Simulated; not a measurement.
# Ca2Br4P4, PBE: a self-consistent calculation at fixed positions

Program: an electronic-structure code (development build), plane waves with its own PAW datasets. The cell is a known structure type with other elements put in, then strained and with its atoms displaced. It was generated, and needn't be a real material.

## Input

Lengths are in Å, energies in eV and positions fractional. Keys for the starting density, mixing and convergence are left out.

```yaml
crystal:
  lattice:
    - [2.171529, 3.656014, -0.007692]
    - [-2.133658, 3.634149, 0.003019]
    - [-0.046362, -0.011678, 18.422224]
  atoms:
    - { symbol: Ca, position: [0.995821, 0.965681, 0.495976] }
    - { symbol: Ca, position: [0.989386, 0.996932, 0.999519] }
    - { symbol: Br, position: [0.610836, 0.674536, 0.331289] }
    - { symbol: Br, position: [0.320899, 0.370241, 0.825006] }
    - { symbol: Br, position: [0.611751, 0.744733, 0.163408] }
    - { symbol: Br, position: [0.350073, 0.353782, 0.672245] }
    - { symbol: P, position: [0.29894, 0.353564, 0.393955] }
    - { symbol: P, position: [0.631251, 0.688171, 0.891929] }
    - { symbol: P, position: [0.314228, 0.325566, 0.106445] }
    - { symbol: P, position: [0.617792, 0.702454, 0.602437] }
kpoints:
  mp_grid: { grid: [5, 5, 1], shift: [0.5, 0.5, 0.5] }
magnetization:
  spin_polarized: false
scf:
  occupations: { method: fermi_dirac }
  lower_state_search: "off"
hamiltonian:
  pseudopotentials: { kind: paw }
  xc: pbe
basis:
  ecutwfc: 420
```

## Result

- Free energy: -17785.4878 eV per cell, -1778.5488 eV per atom (its zero depends on the PAW datasets)
- Energy extrapolated to zero smearing: -17785.2973 eV per cell
- Valence electrons: 68
- k-points at the start of the run: 13
- Spin: not polarised

Electrons near each atom are the smooth valence density's integral over a sphere (radii in Å: Ca 1.40, Br 1.40, P 1.39). The spheres may overlap, only waves up to 11 Å⁻¹ are summed, and the values aren't ionic charges.

| Atom | Electrons |
|---|---|
| Ca 1 | 8.37 |
| Ca 2 | 8.34 |
| Br 3 | 5.94 |
| Br 4 | 5.94 |
| Br 5 | 6.00 |
| Br 6 | 5.93 |
| P 7 | 4.15 |
| P 8 | 4.10 |
| P 9 | 4.24 |
| P 10 | 4.11 |

Long-wave Fourier components of the smooth valence density, as its integral over the cell times exp(-iG·r), in electrons:

| h k l | d, Å | Re | Im |
|---|---|---|---|
| 0 0 1 | 18.422 | -0.03 | 0.06 |
| 0 0 2 | 9.211 | 8.97 | 0.26 |
| 0 0 3 | 6.141 | -0.33 | -2.07 |
| 0 0 4 | 4.606 | -4.76 | 0.01 |
| 1 0 0 | 3.724 | -2.23 | -2.29 |
| 0 1 0 | 3.690 | 1.60 | 3.37 |
| 0 0 5 | 3.684 | -0.22 | 0.48 |
| 1 0 -1 | 3.653 | -4.68 | 0.04 |
| 1 0 1 | 3.646 | 4.99 | 0.80 |
| 1 1 0 | 3.645 | 1.92 | 2.01 |
| 0 1 1 | 3.621 | 6.69 | -3.44 |
| 0 1 -1 | 3.616 | -4.76 | 0.98 |
| 1 1 -1 | 3.576 | 5.83 | -1.93 |
| 1 1 1 | 3.575 | -7.49 | 0.01 |

This state isn't known to be the ground state.
